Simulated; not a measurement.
# F12Cd2Pt2, PBE: a self-consistent calculation at fixed positions

Program: an electronic-structure code (development build), plane waves with its own PAW datasets. The cell is a slab in vacuum. It was generated, and needn't be a real material.

## Input

Lengths are in Å, energies in eV and positions fractional. Keys for the starting density, mixing and convergence are left out.

```yaml
crystal:
  lattice:
    - [5.233441, 0.0, 0.0]
    - [-2.84126, -5.020785, 0.0]
    - [0.0, 0.0, 24.96530153]
  atoms:
    - { symbol: F, position: [0.940429, 0.987694, 0.46146393] }
    - { symbol: F, position: [0.512377, 0.192688, 0.6266137] }
    - { symbol: F, position: [0.892982, 0.800594, 0.34421328] }
    - { symbol: F, position: [0.464026, 0.038744, 0.5140317] }
    - { symbol: F, position: [0.465527, 0.894278, 0.40357893] }
    - { symbol: F, position: [0.03333, 0.129692, 0.57553138] }
    - { symbol: F, position: [0.494593, 0.346085, 0.4320738] }
    - { symbol: F, position: [0.100027, 0.594897, 0.60503831] }
    - { symbol: F, position: [0.942091, 0.268106, 0.38637606] }
    - { symbol: F, position: [0.543594, 0.529479, 0.55623569] }
    - { symbol: F, position: [0.969243, 0.429472, 0.48925868] }
    - { symbol: F, position: [0.573857, 0.679758, 0.65578672] }
    - { symbol: Cd, position: [0.415336, 0.546088, 0.36292909] }
    - { symbol: Cd, position: [0.005894, 0.767899, 0.53179934] }
    - { symbol: Pt, position: [0.712222, 0.150544, 0.44768473] }
    - { symbol: Pt, position: [0.311113, 0.398832, 0.61853169] }
kpoints:
  mp_grid: { grid: [4, 4, 1], shift: [0.5, 0.5, 0.0] }
magnetization:
  spin_polarized: false
scf:
  occupations: { method: fermi_dirac }
hamiltonian:
  pseudopotentials: { kind: paw }
  xc: pbe
basis:
  ecutwfc: 420
```

## Result

- Free energy: -51243.6870 eV per cell, -3202.7304 eV per atom (its zero depends on the PAW datasets)
- Energy extrapolated to zero smearing: -51243.6065 eV per cell
- Valence electrons: 160
- k-points at the start of the run: 8
- Spin: not polarised

Electrons near each atom are the smooth valence density's integral over a sphere (radii in Å: F 0.96, Cd 1.40, Pt 1.40). The spheres may overlap, only waves up to 11 Å⁻¹ are summed, and the values aren't ionic charges.

| Atom | Electrons |
|---|---|
| F 1 | 6.74 |
| F 2 | 6.64 |
| F 3 | 6.59 |
| F 4 | 6.69 |
| F 5 | 6.85 |
| F 6 | 6.77 |
| F 7 | 6.69 |
| F 8 | 6.70 |
| F 9 | 6.75 |
| F 10 | 6.71 |
| F 11 | 6.81 |
| F 12 | 6.77 |
| Cd 13 | 18.47 |
| Cd 14 | 18.60 |
| Pt 15 | 18.19 |
| Pt 16 | 17.78 |

Long-wave Fourier components of the smooth valence density, as its integral over the cell times exp(-iG·r), in electrons:

| h k l | d, Å | Re | Im |
|---|---|---|---|
| 0 0 1 | 24.965 | -131 | -2.83 |
| 0 0 2 | 12.483 | 63.3 | 2.67 |
| 0 0 3 | 8.322 | 3.32 | 0.48 |
| 0 0 4 | 6.241 | -35.0 | -3.59 |
| 0 1 0 | 5.021 | -15.3 | -4.02 |
| 0 0 5 | 4.993 | 26.4 | 3.49 |
| 0 1 1 | 4.922 | 9.55 | 0.41 |
| 0 1 -1 | 4.922 | 4.65 | 11.0 |
| 1 -1 0 | 4.725 | 13.7 | 9.76 |
| 0 1 2 | 4.658 | 12.4 | 2.48 |
| 0 1 -2 | 4.658 | 10.7 | -17.5 |
| 1 -1 1 | 4.642 | 4.27 | 0.89 |
| 1 -1 -1 | 4.642 | -14.4 | -7.77 |
| 1 0 0 | 4.555 | -8.49 | -1.23 |

This state isn't known to be the ground state.
